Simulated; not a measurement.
# Yb2Mn2Si2, PBE: a self-consistent calculation at fixed positions

Program: an electronic-structure code (development build), plane waves with its own PAW datasets. The cell is a known structure type with other elements put in, then strained and with its atoms displaced. It was generated, and needn't be a real material.

## Input

Lengths are in Å, energies in eV and positions fractional. Keys for the starting density, mixing and convergence are left out.

```yaml
crystal:
  lattice:
    - [3.977987, -0.085978, 0.004011]
    - [-0.085978, 3.836732, -0.067699]
    - [0.007152, -0.120699, 6.95641]
  atoms:
    - { symbol: Yb, position: [0.221794, 0.236281, 0.645194] }
    - { symbol: Yb, position: [0.745563, 0.735196, 0.307212] }
    - { symbol: Mn, position: [0.729568, 0.249571, 0.987388] }
    - { symbol: Mn, position: [0.214367, 0.732069, 0.978986] }
    - { symbol: Si, position: [0.25079, 0.2295, 0.192474] }
    - { symbol: Si, position: [0.712193, 0.727624, 0.758979] }
kpoints:
  mp_grid: { grid: [5, 5, 3], shift: [0.0, 0.0, 0.5] }
magnetization:
  spin_polarized: false
scf:
  occupations: { method: fermi_dirac }
  lower_state_search: "off"
hamiltonian:
  pseudopotentials: { kind: paw }
  xc: pbe
basis:
  ecutwfc: 420
```

## Result

- Free energy: -36661.2258 eV per cell, -6110.2043 eV per atom (its zero depends on the PAW datasets)
- Energy extrapolated to zero smearing: -36661.0073 eV per cell
- Valence electrons: 86
- k-points at the start of the run: 38
- Spin: not polarised

Electrons near each atom are the smooth valence density's integral over a sphere (radii in Å: Yb 1.40, Mn 1.40, Si 1.40). The spheres may overlap, only waves up to 11 Å⁻¹ are summed, and the values aren't ionic charges.

| Atom | Electrons |
|---|---|
| Yb 1 | 22.14 |
| Yb 2 | 22.16 |
| Mn 3 | 14.74 |
| Mn 4 | 14.74 |
| Si 5 | 3.69 |
| Si 6 | 3.59 |

Long-wave Fourier components of the smooth valence density, as its integral over the cell times exp(-iG·r), in electrons:

| h k l | d, Å | Re | Im |
|---|---|---|---|
| 0 0 1 | 6.953 | 7.82 | -0.06 |
| 1 0 0 | 3.975 | 3.44 | 0.43 |
| 0 1 0 | 3.832 | -1.47 | -0.09 |
| 0 0 2 | 3.477 | 1.35 | -1.69 |
| 1 0 1 | 3.452 | 27.3 | 7.02 |
| 1 0 -1 | 3.450 | -28.7 | 1.43 |
| 0 1 -1 | 3.407 | -28.3 | 1.82 |
| 0 1 1 | 3.308 | 25.1 | 6.10 |
| 1 -1 0 | 2.822 | 13.5 | -2.02 |
| 1 1 0 | 2.700 | -12.8 | -1.76 |
| 1 -1 1 | 2.639 | -35.0 | -6.95 |
| 0 1 -2 | 2.621 | 25.5 | -5.40 |
| 1 0 2 | 2.618 | -23.1 | -9.84 |
| 1 0 -2 | 2.616 | 24.4 | -4.87 |

This state isn't known to be the ground state.
